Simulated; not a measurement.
# Se2Si2Zr2, BLYP: a self-consistent calculation at fixed positions

Program: an electronic-structure code (development build), plane waves with its own PAW datasets. The cell is a known structure type with other elements put in, at an estimated volume. It was generated, and needn't be a real material.

## Input

Lengths are in Å, energies in eV and positions fractional. Keys for the starting density, mixing and convergence are left out.

```yaml
crystal:
  lattice:
    - [3.630633, 0.0, 0.0]
    - [0.0, 3.630633, 0.0]
    - [0.0, 0.0, 8.251903]
  atoms:
    - { symbol: Se, position: [0.0, 0.5, 0.622] }
    - { symbol: Se, position: [0.5, 0.0, 0.378] }
    - { symbol: Si, position: [0.0, 0.0, 0.0] }
    - { symbol: Si, position: [0.5, 0.5, 0.0] }
    - { symbol: Zr, position: [0.0, 0.5, 0.2725] }
    - { symbol: Zr, position: [0.5, 0.0, 0.7275] }
kpoints:
  mp_grid: { grid: [5, 5, 2], shift: [0.5, 0.5, 0.5] }
magnetization:
  spin_polarized: false
scf:
  occupations: { method: fermi_dirac, width: 0.0766 }
  lower_state_search: "off"
hamiltonian:
  pseudopotentials: { kind: paw }
  xc: blyp
basis:
  ecutwfc: 420
```

## Result

- Free energy: -20637.4087 eV per cell, -3439.5681 eV per atom (its zero depends on the PAW datasets)
- Energy extrapolated to zero smearing: -20637.3948 eV per cell
- Valence electrons: 64
- k-points at the start of the run: 6
- Spin: not polarised

Electrons near each atom are the smooth valence density's integral over a sphere (radii in Å: Se 1.40, Si 1.40, Zr 1.40). The spheres may overlap, only waves up to 11 Å⁻¹ are summed, and the values aren't ionic charges.

| Atom | Electrons |
|---|---|
| Se 1 | 15.33 |
| Se 2 | 15.33 |
| Si 3 | 3.48 |
| Si 4 | 3.48 |
| Zr 5 | 10.13 |
| Zr 6 | 10.13 |

Long-wave Fourier components of the smooth valence density, as its integral over the cell times exp(-iG·r), in electrons:

| h k l | d, Å | Re | Im |
|---|---|---|---|
| 0 0 1 | 8.252 | -17.9 | 0.00 |
| 0 0 2 | 4.126 | -10.2 | 0.00 |
| 0 1 1 | 3.323 | 0.00 | -3.01 |
| 0 1 -1 | 3.323 | 0.00 | 3.01 |
| 1 0 1 | 3.323 | 0.00 | 3.01 |
| 1 0 -1 | 3.323 | 0.00 | -3.01 |
| 0 0 3 | 2.751 | 19.6 | 0.00 |
| 0 1 2 | 2.726 | 0.00 | 17.6 |
| 0 1 -2 | 2.726 | 0.00 | -17.6 |
| 1 0 2 | 2.726 | 0.00 | -17.6 |
| 1 0 -2 | 2.726 | 0.00 | 17.6 |
| 1 1 0 | 2.567 | -28.0 | 0.00 |
| 1 -1 0 | 2.567 | -28.0 | 0.00 |
| 1 1 1 | 2.451 | 15.9 | 0.00 |

This state isn't known to be the ground state.
